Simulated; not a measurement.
# TiCs2Cl6, PBEsol: a self-consistent calculation at fixed positions

Program: an electronic-structure code (development build), plane waves with its own PAW datasets. The cell matches entry 1010194 of the Crystallography Open Database, at 1.038 times its volume per atom.

## Input

Lengths are in Å, energies in eV and positions fractional. Keys for the starting density, mixing and convergence are left out.

```yaml
crystal:
  lattice:
    - [0.0, 5.173142, 5.173142]
    - [5.173142, 0.0, 5.173142]
    - [5.173142, 5.173142, 0.0]
  atoms:
    - { symbol: Ti, position: [0.0, 0.0, 0.0] }
    - { symbol: Cs, position: [0.25, 0.25, 0.25] }
    - { symbol: Cs, position: [0.75, 0.75, 0.75] }
    - { symbol: Cl, position: [0.77, 0.23, 0.23] }
    - { symbol: Cl, position: [0.23, 0.77, 0.23] }
    - { symbol: Cl, position: [0.23, 0.77, 0.77] }
    - { symbol: Cl, position: [0.77, 0.23, 0.77] }
    - { symbol: Cl, position: [0.23, 0.23, 0.77] }
    - { symbol: Cl, position: [0.77, 0.77, 0.23] }
kpoints:
  mp_grid: { grid: [3, 3, 3], shift: [0.0, 0.0, 0.0] }
magnetization:
  spin_polarized: false
scf:
  occupations: { method: fermi_dirac }
  lower_state_search: "off"
hamiltonian:
  pseudopotentials: { kind: paw }
  xc: pbesol
basis:
  ecutwfc: 420
```

## Result

- Free energy: -20027.1056 eV per cell, -2225.2340 eV per atom (its zero depends on the PAW datasets)
- Energy extrapolated to zero smearing: -20027.1055 eV per cell
- Valence electrons: 72
- k-points at the start of the run: 4
- Spin: not polarised

Electrons near each atom are the smooth valence density's integral over a sphere (radii in Å: Ti 1.40, Cs 1.40, Cl 1.28). The spheres may overlap, only waves up to 11 Å⁻¹ are summed, and the values aren't ionic charges.

| Atom | Electrons |
|---|---|
| Ti 1 | 10.95 |
| Cs 2 | 6.68 |
| Cs 3 | 6.68 |
| Cl 4 | 6.19 |
| Cl 5 | 6.19 |
| Cl 6 | 6.19 |
| Cl 7 | 6.19 |
| Cl 8 | 6.19 |
| Cl 9 | 6.19 |

Long-wave Fourier components of the smooth valence density, as its integral over the cell times exp(-iG·r), in electrons:

| h k l | d, Å | Re | Im |
|---|---|---|---|
| 0 1 0 | 5.973 | 14.6 | 0.00 |
| 1 0 0 | 5.973 | 14.6 | 0.00 |
| 1 1 1 | 5.973 | 14.6 | 0.00 |
| 0 0 1 | 5.973 | 14.6 | 0.00 |
| 0 1 1 | 5.173 | 9.31 | 0.00 |
| 1 0 1 | 5.173 | 9.31 | 0.00 |
| 1 1 0 | 5.173 | 9.31 | 0.00 |
| 1 1 2 | 3.658 | 8.17 | 0.00 |
| 1 2 1 | 3.658 | 8.17 | 0.00 |
| 1 -1 0 | 3.658 | 8.17 | 0.00 |
| 2 1 1 | 3.658 | 8.17 | 0.00 |
| 0 1 -1 | 3.658 | 8.17 | 0.00 |
| 1 0 -1 | 3.658 | 8.17 | 0.00 |
| 0 2 1 | 3.119 | 6.40 | 0.00 |

This state isn't known to be the ground state.
